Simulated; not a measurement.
# Se2CrAu, r2SCANh: a self-consistent calculation at fixed positions

Program: an electronic-structure code (development build), plane waves with its own PAW datasets. The cell is a known structure type with other elements put in, at an estimated volume. It was generated, and needn't be a real material.

## Input

Lengths are in Å, energies in eV and positions fractional. Keys for the starting density, mixing and convergence are left out.

```yaml
crystal:
  lattice:
    - [3.724703, 0.0, 0.0]
    - [-1.862352, 3.22569, 0.0]
    - [-1.862352, 1.07523, 6.564848]
  atoms:
    - { symbol: Se, position: [0.0, 0.0, 0.0] }
    - { symbol: Se, position: [0.13, 0.87, 0.39] }
    - { symbol: Cr, position: [0.74, 0.26, 0.22], spin: 3.0 }
    - { symbol: Au, position: [0.26, 0.74, 0.78] }
kpoints:
  mp_grid: { grid: [6, 6, 3], shift: [0, 0, 0] }
magnetization:
  spin_polarized: true
scf:
  occupations: { method: gaussian, width: 0.0688 }
hamiltonian:
  pseudopotentials: { kind: paw }
  xc: r2scanh
basis:
  ecutwfc: 500
```

## Result

- Free energy: -27499.9749 eV per cell, -6874.9937 eV per atom (its zero depends on the PAW datasets)
- Energy extrapolated to zero smearing: -27499.9747 eV per cell
- Valence electrons: 65
- k-points at the start of the run: 34
- Spin: collinear
- Total spin moment of the cell: about 3.2 μB

Electrons near each atom are the smooth valence density's integral over a sphere (radii in Å: Se 1.40, Cr 1.40, Au 1.40). The spheres may overlap, only waves up to 11 Å⁻¹ are summed, and the values aren't ionic charges. The spin moments are the program's own, from other spheres that don't overlap.

| Atom | Electrons | Spin moment, μB |
|---|---|---|
| Se 1 | 15.36 | -0.15 |
| Se 2 | 15.32 | -0.17 |
| Cr 3 | 13.43 | 3.19 |
| Au 4 | 17.91 | -0.04 |

Long-wave Fourier components of the smooth valence density, as its integral over the cell times exp(-iG·r), in electrons:

| h k l | d, Å | Re | Im |
|---|---|---|---|
| 0 0 1 | 6.565 | 8.85 | -4.95 |
| 0 0 2 | 3.282 | -7.38 | 12.3 |
| 0 1 0 | 3.183 | 17.6 | 10.8 |
| 1 -1 -1 | 3.183 | 17.6 | 10.8 |
| 1 0 0 | 3.183 | 17.6 | -10.8 |
| 0 1 1 | 3.065 | -11.0 | -10.7 |
| 1 0 -1 | 3.065 | -11.0 | 10.7 |
| 1 -1 0 | 3.065 | -11.0 | -10.7 |
| 0 1 -1 | 2.698 | 18.8 | -0.73 |
| 1 -1 -2 | 2.698 | 18.8 | -0.73 |
| 1 0 1 | 2.698 | 18.8 | 0.73 |
| 1 0 -2 | 2.496 | -1.65 | -6.23 |
| 1 -1 1 | 2.496 | -1.65 | 6.22 |
| 0 1 2 | 2.496 | -1.65 | 6.23 |

This state isn't known to be the ground state.
